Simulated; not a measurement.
# Rh2F2Br2, a composed functional: a self-consistent calculation at fixed positions

Program: an electronic-structure code (development build), plane waves with its own PAW datasets. The cell is a known structure type with other elements put in, at an estimated volume. It was generated, and needn't be a real material.

## Input

Lengths are in Å, energies in eV and positions fractional. Keys for the starting density, mixing and convergence are left out.

```yaml
crystal:
  lattice:
    - [3.842021, 0.0, 0.0]
    - [0.0, 3.842021, 0.0]
    - [0.0, 0.0, 6.976302]
  atoms:
    - { symbol: Rh, position: [0.0, 0.5, 0.195] }
    - { symbol: Rh, position: [0.5, 0.0, 0.805] }
    - { symbol: F, position: [0.0, 0.0, 0.0] }
    - { symbol: F, position: [0.5, 0.5, 0.0] }
    - { symbol: Br, position: [0.0, 0.5, 0.65] }
    - { symbol: Br, position: [0.5, 0.0, 0.35] }
kpoints:
  mp_grid: { grid: [5, 5, 3], shift: [0.5, 0.5, 0.5] }
magnetization:
  spin_polarized: false
scf:
  occupations: { method: fermi_dirac }
  lower_state_search: "off"
hamiltonian:
  pseudopotentials: { kind: paw }
  xc: { exchange: { rpw86: 0.86, pbe: 0.14 }, correlation: pbe }
basis:
  ecutwfc: 420
```

## Result

- Free energy: -20130.9564 eV per cell, -3355.1594 eV per atom (its zero depends on the PAW datasets)
- Energy extrapolated to zero smearing: -20130.7483 eV per cell
- Valence electrons: 62
- k-points at the start of the run: 12
- Spin: not polarised

Electrons near each atom are the smooth valence density's integral over a sphere (radii in Å: Rh 1.40, F 0.96, Br 1.40). The spheres may overlap, only waves up to 11 Å⁻¹ are summed, and the values aren't ionic charges.

| Atom | Electrons |
|---|---|
| Rh 1 | 15.64 |
| Rh 2 | 15.64 |
| F 3 | 6.64 |
| F 4 | 6.64 |
| Br 5 | 5.95 |
| Br 6 | 5.95 |

Long-wave Fourier components of the smooth valence density, as its integral over the cell times exp(-iG·r), in electrons:

| h k l | d, Å | Re | Im |
|---|---|---|---|
| 0 0 1 | 6.976 | 16.9 | 0.00 |
| 0 0 2 | 3.488 | -8.87 | 0.00 |
| 0 1 1 | 3.365 | 0.00 | 16.3 |
| 0 1 -1 | 3.365 | 0.00 | -16.3 |
| 1 0 1 | 3.365 | 0.00 | -16.3 |
| 1 0 -1 | 3.365 | 0.00 | 16.3 |
| 1 1 0 | 2.717 | -13.8 | 0.00 |
| 1 -1 0 | 2.717 | -13.8 | 0.00 |
| 0 1 2 | 2.583 | 0.00 | 15.6 |
| 0 1 -2 | 2.583 | 0.00 | -15.6 |
| 1 0 2 | 2.583 | 0.00 | -15.6 |
| 1 0 -2 | 2.583 | 0.00 | 15.6 |
| 1 1 1 | 2.531 | 5.92 | 0.00 |
| 1 1 -1 | 2.531 | 5.92 | 0.00 |

This state isn't known to be the ground state.
